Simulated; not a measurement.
# Mg3Sb2, PBE: a self-consistent calculation at fixed positions

Program: an electronic-structure code (development build), plane waves with its own PAW datasets. The cell matches entry 1539537 of the Crystallography Open Database, at 1.039 times its volume per atom.

## Input

Lengths are in Å, energies in eV and positions fractional. Keys for the starting density, mixing and convergence are left out.

```yaml
crystal:
  lattice:
    - [4.640239, 0.0, 0.0]
    - [-2.32012, 4.018567, 0.0]
    - [0.0, 0.0, 7.336074]
  atoms:
    - { symbol: Mg, position: [0.3333, 0.6667, 0.63] }
    - { symbol: Mg, position: [0.6667, 0.3333, 0.37] }
    - { symbol: Sb, position: [0.3333, 0.6667, 0.235] }
    - { symbol: Sb, position: [0.6667, 0.3333, 0.765] }
    - { symbol: Mg, position: [0.0, 0.0, 0.0] }
kpoints:
  mp_grid: { grid: [5, 5, 3], shift: [0.0, 0.0, 0.0] }
magnetization:
  spin_polarized: false
scf:
  occupations: { method: fermi_dirac }
  lower_state_search: "off"
hamiltonian:
  pseudopotentials: { kind: paw }
  xc: pbe
basis:
  ecutwfc: 420
```

## Result

- Free energy: -18742.1948 eV per cell, -3748.4390 eV per atom (its zero depends on the PAW datasets)
- Energy extrapolated to zero smearing: -18742.1873 eV per cell
- Valence electrons: 60
- k-points at the start of the run: 24
- Spin: not polarised

Electrons near each atom are the smooth valence density's integral over a sphere (radii in Å: Mg 1.40, Sb 1.40). The spheres may overlap, only waves up to 11 Å⁻¹ are summed, and the values aren't ionic charges.

| Atom | Electrons |
|---|---|
| Mg 1 | 8.90 |
| Mg 2 | 8.90 |
| Sb 3 | 13.24 |
| Sb 4 | 13.24 |
| Mg 5 | 8.65 |

Long-wave Fourier components of the smooth valence density, as its integral over the cell times exp(-iG·r), in electrons:

| h k l | d, Å | Re | Im |
|---|---|---|---|
| 0 0 1 | 7.336 | -0.88 | 0.00 |
| 1 0 0 | 4.019 | -11.1 | 0.00 |
| 0 1 0 | 4.019 | -11.1 | 0.00 |
| 1 -1 0 | 4.019 | -11.1 | 0.00 |
| 0 0 2 | 3.668 | -13.8 | 0.00 |
| 0 1 1 | 3.524 | 19.6 | 0.00 |
| 0 1 -1 | 3.524 | 3.79 | 0.00 |
| 1 0 1 | 3.524 | 3.79 | 0.00 |
| 1 0 -1 | 3.524 | 19.6 | 0.00 |
| 1 -1 1 | 3.524 | 19.6 | 0.00 |
| 1 -1 -1 | 3.524 | 3.80 | 0.00 |
| 0 1 2 | 2.709 | 29.3 | 0.00 |
| 0 1 -2 | 2.709 | 0.81 | 0.00 |
| 1 0 2 | 2.709 | 0.81 | 0.00 |

This state isn't known to be the ground state.
